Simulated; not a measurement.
# Tl3Se3As, PBE: a self-consistent calculation at fixed positions

Program: an electronic-structure code (development build), plane waves with its own PAW datasets. The cell is a slab in vacuum. It was generated, and needn't be a real material.

## Input

Lengths are in Å, energies in eV and positions fractional. Keys for the starting density, mixing and convergence are left out.

```yaml
crystal:
  lattice:
    - [6.458001, 0.0, 0.0]
    - [-1.636182, 5.886925, 0.0]
    - [0.0, 0.0, 19.09316667]
  atoms:
    - { symbol: Tl, position: [0.917057, 0.281235, 0.59369412] }
    - { symbol: Tl, position: [0.096572, 0.103591, 0.40630588] }
    - { symbol: Tl, position: [0.246189, 0.882736, 0.58337438] }
    - { symbol: Se, position: [0.546918, 0.926451, 0.42459567] }
    - { symbol: Se, position: [0.359475, 0.350704, 0.5337234] }
    - { symbol: Se, position: [0.944841, 0.538835, 0.42856536] }
    - { symbol: As, position: [0.572369, 0.608848, 0.45991929] }
kpoints:
  mp_grid: { grid: [3, 3, 1], shift: [0.5, 0.5, 0.0] }
magnetization:
  spin_polarized: false
scf:
  occupations: { method: fermi_dirac }
hamiltonian:
  pseudopotentials: { kind: paw }
  xc: pbe
basis:
  ecutwfc: 420
```

## Result

- Free energy: -55594.8176 eV per cell, -7942.1168 eV per atom (its zero depends on the PAW datasets)
- Energy extrapolated to zero smearing: -55594.7377 eV per cell
- Valence electrons: 102
- k-points at the start of the run: 5
- Spin: not polarised

Electrons near each atom are the smooth valence density's integral over a sphere (radii in Å: Tl 1.40, Se 1.40, As 1.40). The spheres may overlap, only waves up to 11 Å⁻¹ are summed, and the values aren't ionic charges.

| Atom | Electrons |
|---|---|
| Tl 1 | 11.15 |
| Tl 2 | 11.16 |
| Tl 3 | 11.15 |
| Se 4 | 15.14 |
| Se 5 | 15.06 |
| Se 6 | 14.80 |
| As 7 | 14.31 |

Long-wave Fourier components of the smooth valence density, as the integral over the cell of the density times exp(-iG·r), in electrons:

| h k l | d, Å | Re | Im |
|---|---|---|---|
| 0 0 1 | 19.093 | -90.5 | -8.17 |
| 0 0 2 | 9.547 | 60.3 | 14.7 |
| 0 0 3 | 6.364 | -22.6 | -18.1 |
| 1 0 0 | 6.222 | -2.72 | -7.85 |
| 1 0 1 | 5.916 | 11.9 | 8.82 |
| 1 0 -1 | 5.916 | -1.72 | 5.25 |
| 0 1 0 | 5.887 | -5.59 | -3.16 |
| 0 1 1 | 5.626 | 14.7 | 1.31 |
| 0 1 -1 | 5.626 | -0.34 | 3.22 |
| 1 0 2 | 5.213 | -23.8 | -8.00 |
| 1 0 -2 | 5.213 | 2.00 | -1.94 |
| 0 1 2 | 5.011 | -24.8 | 0.71 |
| 0 1 -2 | 5.011 | 2.58 | -1.17 |
| 1 -1 0 | 4.996 | 1.41 | 4.22 |

This state isn't known to be the ground state.
